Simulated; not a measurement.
# Rh4Sb4Cl, HSE06: a self-consistent calculation at fixed positions

Program: an electronic-structure code (development build), plane waves with its own PAW datasets. The cell is a crystal's, with a point defect. It was generated, and needn't be a real material.

## Input

Lengths are in Å, energies in eV and positions fractional. Keys for the starting density, mixing and convergence are left out.

```yaml
crystal:
  lattice:
    - [6.907603, -0.18497, 0.171981]
    - [-0.173842, 6.442386, 0.086342]
    - [0.105258, 0.056227, 4.11566]
  atoms:
    - { symbol: Rh, position: [0.194523, 0.021699, 0.22671] }
    - { symbol: Rh, position: [0.813217, 0.996746, 0.75343] }
    - { symbol: Rh, position: [0.685641, 0.47986, 0.737955] }
    - { symbol: Rh, position: [0.301883, 0.515056, 0.257362] }
    - { symbol: Sb, position: [0.582905, 0.191224, 0.228263] }
    - { symbol: Sb, position: [0.401737, 0.805783, 0.758687] }
    - { symbol: Sb, position: [0.097623, 0.3116, 0.7222] }
    - { symbol: Sb, position: [0.906672, 0.693116, 0.240927] }
    - { symbol: Cl, position: [0.376492, 0.16289, 0.704812] }
kpoints:
  mp_grid: { grid: [2, 2, 3], shift: [0, 0, 0] }
magnetization:
  spin_polarized: false
scf:
  occupations: { method: fermi_dirac, width: 0.0249 }
hamiltonian:
  pseudopotentials: { kind: paw }
  xc: hse06
basis:
  ecutwfc: 420
```

## Result

The hybrid ran on the mesh above. Its free energy and density were then corrected to a 3×3×5 mesh, by adding the change that a PBE run showed between the two meshes.

- Free energy: -52649.7714 eV per cell, -5849.9746 eV per atom (its zero depends on the PAW datasets)
- Valence electrons: 135
- k-points at the start of the run: 8
- Spin: not polarised

Electrons near each atom are the smooth valence density's integral over a sphere (radii in Å: Rh 1.40, Sb 1.40, Cl 1.28). The spheres may overlap, only waves up to 11 Å⁻¹ are summed, and the values aren't ionic charges.

| Atom | Electrons |
|---|---|
| Rh 1 | 16.27 |
| Rh 2 | 16.07 |
| Rh 3 | 16.11 |
| Rh 4 | 16.19 |
| Sb 5 | 13.15 |
| Sb 6 | 13.10 |
| Sb 7 | 13.26 |
| Sb 8 | 12.92 |
| Cl 9 | 6.82 |

Long-wave Fourier components of the smooth valence density, as its integral over the cell times exp(-iG·r), in electrons:

| h k l | d, Å | Re | Im |
|---|---|---|---|
| 1 0 0 | 6.893 | -4.47 | -6.24 |
| 0 1 0 | 6.433 | 2.80 | -7.03 |
| 1 -1 0 | 4.837 | 7.01 | -5.18 |
| 1 1 0 | 4.580 | 1.52 | 2.11 |
| 0 0 1 | 4.111 | 0.09 | 4.51 |
| 1 0 1 | 3.613 | -21.2 | -2.21 |
| 0 1 1 | 3.510 | 8.04 | 4.14 |
| 1 0 -1 | 3.453 | 19.8 | 3.57 |
| 2 0 0 | 3.447 | -20.0 | 4.03 |
| 0 1 -1 | 3.419 | 0.08 | 0.21 |
| 0 2 0 | 3.217 | 15.1 | -5.02 |
| 1 -1 1 | 3.155 | -24.9 | -2.39 |
| 1 1 1 | 3.146 | 27.7 | 0.90 |
| 1 -1 -1 | 3.111 | 22.1 | -2.62 |

This state isn't known to be the ground state.
